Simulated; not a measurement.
# Nb6Si2C4, r2SCAN: a self-consistent calculation at fixed positions

Program: an electronic-structure code (development build), plane waves with its own PAW datasets. The cell is disordered. It was generated, and needn't be a real material.

## Input

Lengths are in Å, energies in eV and positions fractional. Keys for the starting density, mixing and convergence are left out.

```yaml
crystal:
  lattice:
    - [5.37229, 0.82201, -0.404209]
    - [-0.061361, 7.169744, 1.313795]
    - [0.325334, 0.088833, 4.717476]
  atoms:
    - { symbol: Nb, position: [0.034555, 0.23673, 0.57618] }
    - { symbol: Nb, position: [0.227231, 0.591835, 0.389021] }
    - { symbol: Nb, position: [0.702074, 0.189825, 0.05358] }
    - { symbol: Nb, position: [0.71307, 0.57044, 0.650874] }
    - { symbol: Nb, position: [0.513157, 0.986568, 0.596212] }
    - { symbol: Nb, position: [0.222442, 0.981712, 0.101017] }
    - { symbol: Si, position: [0.035107, 0.411044, 0.049311] }
    - { symbol: Si, position: [0.754712, 0.828511, 0.204522] }
    - { symbol: C, position: [0.134847, 0.86481, 0.582941] }
    - { symbol: C, position: [0.445606, 0.304464, 0.638559] }
    - { symbol: C, position: [0.579188, 0.497477, 0.128038] }
    - { symbol: C, position: [0.899772, 0.9492, 0.809165] }
kpoints:
  mp_grid: { grid: [4, 3, 4], shift: [0.5, 0.5, 0.0] }
magnetization:
  spin_polarized: false
scf:
  occupations: { method: methfessel_paxton, width: 0.0102 }
  lower_state_search: "off"
hamiltonian:
  pseudopotentials: { kind: paw }
  xc: r2scan
basis:
  ecutwfc: 500
```

## Result

- Free energy: -29658.8218 eV per cell, -2471.5685 eV per atom (its zero depends on the PAW datasets)
- Energy extrapolated to zero smearing: -29658.8217 eV per cell
- Valence electrons: 102
- k-points at the start of the run: 24
- Spin: not polarised

Electrons near each atom are the smooth valence density's integral over a sphere (radii in Å: Nb 1.40, Si 1.40, C 1.06). The spheres may overlap, only waves up to 11 Å⁻¹ are summed, and the values aren't ionic charges.

| Atom | Electrons |
|---|---|
| Nb 1 | 11.42 |
| Nb 2 | 11.33 |
| Nb 3 | 11.45 |
| Nb 4 | 11.34 |
| Nb 5 | 11.48 |
| Nb 6 | 11.41 |
| Si 7 | 3.53 |
| Si 8 | 3.54 |
| C 9 | 3.58 |
| C 10 | 3.53 |
| C 11 | 3.44 |
| C 12 | 3.76 |

Long-wave Fourier components of the smooth valence density, as its integral over the cell times exp(-iG·r), in electrons:

| h k l | d, Å | Re | Im |
|---|---|---|---|
| 0 1 0 | 7.085 | 7.74 | -7.12 |
| 1 0 0 | 5.404 | -0.85 | 0.16 |
| 0 0 1 | 4.634 | -11.2 | 4.31 |
| 1 1 0 | 4.594 | 4.87 | -8.72 |
| 0 1 1 | 4.291 | 12.7 | -4.35 |
| 1 -1 0 | 4.050 | -7.57 | -1.99 |
| 1 0 -1 | 3.570 | 10.0 | 8.45 |
| 0 1 -1 | 3.566 | 5.73 | -7.23 |
| 0 2 0 | 3.542 | 12.6 | -8.23 |
| 1 0 1 | 3.468 | -11.0 | 6.13 |
| 1 1 1 | 3.448 | 18.8 | -6.43 |
| 1 -1 -1 | 3.279 | -2.59 | -16.3 |
| 1 2 0 | 3.157 | -4.80 | -3.59 |
| 0 2 1 | 3.132 | -2.33 | 2.63 |

This state isn't known to be the ground state.
